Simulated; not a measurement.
# SnCs2Cl6, r2SCAN: a self-consistent calculation at fixed positions

Program: an electronic-structure code (development build), plane waves with its own PAW datasets. The cell is a known structure type with other elements put in, then strained and with its atoms displaced. It was generated, and needn't be a real material.

## Input

Lengths are in Å, energies in eV and positions fractional. Keys for the starting density, mixing and convergence are left out.

```yaml
crystal:
  lattice:
    - [0.006396, 5.131108, 5.084959]
    - [5.103104, 0.012807, 5.078547]
    - [5.090376, 5.111968, 0.025536]
  atoms:
    - { symbol: Sn, position: [0.994018, 0.000554, 0.011163] }
    - { symbol: Cs, position: [0.236103, 0.241437, 0.26427] }
    - { symbol: Cs, position: [0.740474, 0.744009, 0.765599] }
    - { symbol: Cl, position: [0.764047, 0.247044, 0.23464] }
    - { symbol: Cl, position: [0.240684, 0.761019, 0.227432] }
    - { symbol: Cl, position: [0.24233, 0.753129, 0.743234] }
    - { symbol: Cl, position: [0.754179, 0.252123, 0.762438] }
    - { symbol: Cl, position: [0.233309, 0.254223, 0.740489] }
    - { symbol: Cl, position: [0.767203, 0.75176, 0.246077] }
kpoints:
  mp_grid: { grid: [3, 3, 3], shift: [0.5, 0.5, 0.0] }
magnetization:
  spin_polarized: false
scf:
  occupations: { method: fermi_dirac }
  lower_state_search: "off"
hamiltonian:
  pseudopotentials: { kind: paw }
  xc: r2scan
basis:
  ecutwfc: 500
```

## Result

- Free energy: -23927.4895 eV per cell, -2658.6099 eV per atom (its zero depends on the PAW datasets)
- Energy extrapolated to zero smearing: -23927.4895 eV per cell
- Valence electrons: 74
- k-points at the start of the run: 14
- Spin: not polarised

Electrons near each atom are the smooth valence density's integral over a sphere (radii in Å: Sn 1.40, Cs 1.40, Cl 1.28). The spheres may overlap, only waves up to 11 Å⁻¹ are summed, and the values aren't ionic charges.

| Atom | Electrons |
|---|---|
| Sn 1 | 12.21 |
| Cs 2 | 6.69 |
| Cs 3 | 6.69 |
| Cl 4 | 6.26 |
| Cl 5 | 6.26 |
| Cl 6 | 6.20 |
| Cl 7 | 6.23 |
| Cl 8 | 6.22 |
| Cl 9 | 6.25 |

Long-wave Fourier components of the smooth valence density, as the integral over the cell of the density times exp(-iG·r), in electrons:

| h k l | d, Å | Re | Im |
|---|---|---|---|
| 1 1 1 | 5.897 | 13.8 | -0.33 |
| 1 0 0 | 5.888 | 14.3 | 0.39 |
| 0 1 0 | 5.878 | 12.2 | -0.06 |
| 0 0 1 | 5.858 | 13.0 | -0.63 |
| 1 0 1 | 5.115 | 10.4 | 0.35 |
| 0 1 1 | 5.093 | 10.3 | -0.87 |
| 1 1 0 | 5.069 | 10.4 | -1.29 |
| 2 1 1 | 3.612 | 8.81 | 0.70 |
| 1 -1 0 | 3.611 | 8.49 | 0.43 |
| 1 1 2 | 3.607 | 8.64 | -2.36 |
| 1 2 1 | 3.600 | 8.42 | -0.54 |
| 0 1 -1 | 3.589 | 8.44 | 2.31 |
| 1 0 -1 | 3.586 | 8.37 | 3.38 |
| 2 1 2 | 3.086 | 7.69 | -0.61 |

This state isn't known to be the ground state.
